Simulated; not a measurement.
# Au5Al5, PBE: a self-consistent calculation at fixed positions

Program: an electronic-structure code (development build), plane waves with its own PAW datasets. The cell is a known structure type with other elements put in, then strained and with its atoms displaced. It was generated, and needn't be a real material.

## Input

Lengths are in Å, energies in eV and positions fractional. Keys for the starting density, mixing and convergence are left out.

```yaml
crystal:
  lattice:
    - [-0.046989, 4.312012, 0.018245]
    - [5.192389, -2.197244, 3.40616]
    - [5.3039, 2.084047, -3.633621]
  atoms:
    - { symbol: Au, position: [0.990331, 0.998793, 0.002385] }
    - { symbol: Au, position: [0.004131, 0.271942, 0.234896] }
    - { symbol: Au, position: [0.990984, 0.734822, 0.76246] }
    - { symbol: Au, position: [0.340942, 0.441623, 0.760062] }
    - { symbol: Au, position: [0.680811, 0.54686, 0.217707] }
    - { symbol: Al, position: [0.000642, 0.504424, 0.4896] }
    - { symbol: Al, position: [0.712737, 0.850942, 0.442258] }
    - { symbol: Al, position: [0.319125, 0.159032, 0.535767] }
    - { symbol: Al, position: [0.387852, 0.770407, 0.984005] }
    - { symbol: Al, position: [0.598154, 0.218873, 0.015734] }
kpoints:
  mp_grid: { grid: [5, 3, 3], shift: [0.5, 0.5, 0.5] }
magnetization:
  spin_polarized: false
scf:
  occupations: { method: fermi_dirac }
  lower_state_search: "off"
hamiltonian:
  pseudopotentials: { kind: paw }
  xc: pbe
basis:
  ecutwfc: 420
```

## Result

- Free energy: -68435.2621 eV per cell, -6843.5262 eV per atom (its zero depends on the PAW datasets)
- Energy extrapolated to zero smearing: -68435.2211 eV per cell
- Valence electrons: 110
- k-points at the start of the run: 23
- Spin: not polarised

Electrons near each atom are the smooth valence density's integral over a sphere (radii in Å: Au 1.40, Al 1.40). The spheres may overlap, only waves up to 11 Å⁻¹ are summed, and the values aren't ionic charges.

| Atom | Electrons |
|---|---|
| Au 1 | 18.35 |
| Au 2 | 18.27 |
| Au 3 | 18.20 |
| Au 4 | 18.18 |
| Au 5 | 18.27 |
| Al 6 | 2.27 |
| Al 7 | 2.23 |
| Al 8 | 2.27 |
| Al 9 | 2.31 |
| Al 10 | 2.29 |

Long-wave Fourier components of the smooth valence density, as its integral over the cell times exp(-iG·r), in electrons:

| h k l | d, Å | Re | Im |
|---|---|---|---|
| 0 0 1 | 5.975 | 22.0 | -0.29 |
| 0 1 0 | 5.737 | -17.6 | -0.91 |
| 0 1 1 | 5.243 | -8.83 | 1.00 |
| 1 -1 0 | 4.018 | 31.7 | -1.68 |
| 1 0 1 | 3.958 | 36.9 | 0.52 |
| 1 0 0 | 3.691 | 26.5 | 2.14 |
| 1 -1 1 | 3.666 | 23.7 | 2.35 |
| 0 1 -1 | 3.526 | 27.3 | 0.02 |
| 0 1 2 | 3.188 | 34.5 | 3.96 |
| 1 -1 -1 | 3.079 | 4.93 | -2.95 |
| 0 2 1 | 3.079 | 2.59 | -1.91 |
| 1 0 2 | 3.011 | 3.75 | 0.78 |
| 1 -2 0 | 2.998 | -30.6 | 2.23 |
| 0 0 2 | 2.988 | -31.4 | -3.70 |

This state isn't known to be the ground state.
